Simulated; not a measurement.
# Sr2Ge4Cd4, PBE: a self-consistent calculation at fixed positions

Program: an electronic-structure code (development build), plane waves with its own PAW datasets. The cell is disordered. It was generated, and needn't be a real material.

## Input

Lengths are in Å, energies in eV and positions fractional. Keys for the starting density, mixing and convergence are left out.

```yaml
crystal:
  lattice:
    - [7.174743, -0.610171, 0.668947]
    - [1.261052, 6.454726, -0.10473]
    - [1.225075, 0.743933, 5.966654]
  atoms:
    - { symbol: Sr, position: [0.55369, 0.68296, 0.031457] }
    - { symbol: Sr, position: [0.672128, 0.964778, 0.453035] }
    - { symbol: Ge, position: [0.296968, 0.220252, 0.736092] }
    - { symbol: Ge, position: [0.925413, 0.371266, 0.064265] }
    - { symbol: Ge, position: [0.034442, 0.995896, 0.656368] }
    - { symbol: Ge, position: [0.962332, 0.600871, 0.653775] }
    - { symbol: Cd, position: [0.659039, 0.459023, 0.510355] }
    - { symbol: Cd, position: [0.208437, 0.366471, 0.311999] }
    - { symbol: Cd, position: [0.602087, 0.187027, 0.955765] }
    - { symbol: Cd, position: [0.136947, 0.973116, 0.157006] }
kpoints:
  mp_grid: { grid: [3, 3, 3], shift: [0.5, 0.0, 0.0] }
magnetization:
  spin_polarized: false
scf:
  occupations: { method: fermi_dirac }
  lower_state_search: "off"
hamiltonian:
  pseudopotentials: { kind: paw }
  xc: pbe
basis:
  ecutwfc: 420
```

## Result

- Free energy: -57285.3936 eV per cell, -5728.5394 eV per atom (its zero depends on the PAW datasets)
- Energy extrapolated to zero smearing: -57285.2999 eV per cell
- Valence electrons: 156
- k-points at the start of the run: 14
- Spin: not polarised

Electrons near each atom are the smooth valence density's integral over a sphere (radii in Å: Sr 1.40, Ge 1.40, Cd 1.40). The spheres may overlap, only waves up to 11 Å⁻¹ are summed, and the values aren't ionic charges.

| Atom | Electrons |
|---|---|
| Sr 1 | 8.06 |
| Sr 2 | 8.06 |
| Ge 3 | 12.71 |
| Ge 4 | 12.71 |
| Ge 5 | 12.66 |
| Ge 6 | 12.73 |
| Cd 7 | 18.76 |
| Cd 8 | 18.70 |
| Cd 9 | 18.74 |
| Cd 10 | 18.68 |

Long-wave Fourier components of the smooth valence density, as its integral over the cell times exp(-iG·r), in electrons:

| h k l | d, Å | Re | Im |
|---|---|---|---|
| 1 0 0 | 6.930 | 13.2 | -1.41 |
| 0 1 0 | 6.495 | -4.22 | -36.6 |
| 0 0 1 | 5.854 | -1.03 | -0.84 |
| 1 0 1 | 5.210 | -20.2 | -7.12 |
| 1 1 0 | 4.914 | -3.94 | -7.46 |
| 0 1 1 | 4.628 | 16.9 | -7.31 |
| 1 -1 0 | 4.582 | 14.4 | -26.5 |
| 1 1 1 | 4.417 | -6.20 | -8.46 |
| 0 1 -1 | 4.114 | 18.2 | -13.6 |
| 1 0 -1 | 3.979 | 7.97 | 0.83 |
| 1 -1 1 | 3.784 | -1.25 | 2.16 |
| 2 0 0 | 3.465 | 0.46 | -42.5 |
| 1 -1 -1 | 3.455 | -43.0 | 4.76 |
| 2 0 1 | 3.407 | -2.31 | 21.0 |

This state isn't known to be the ground state.
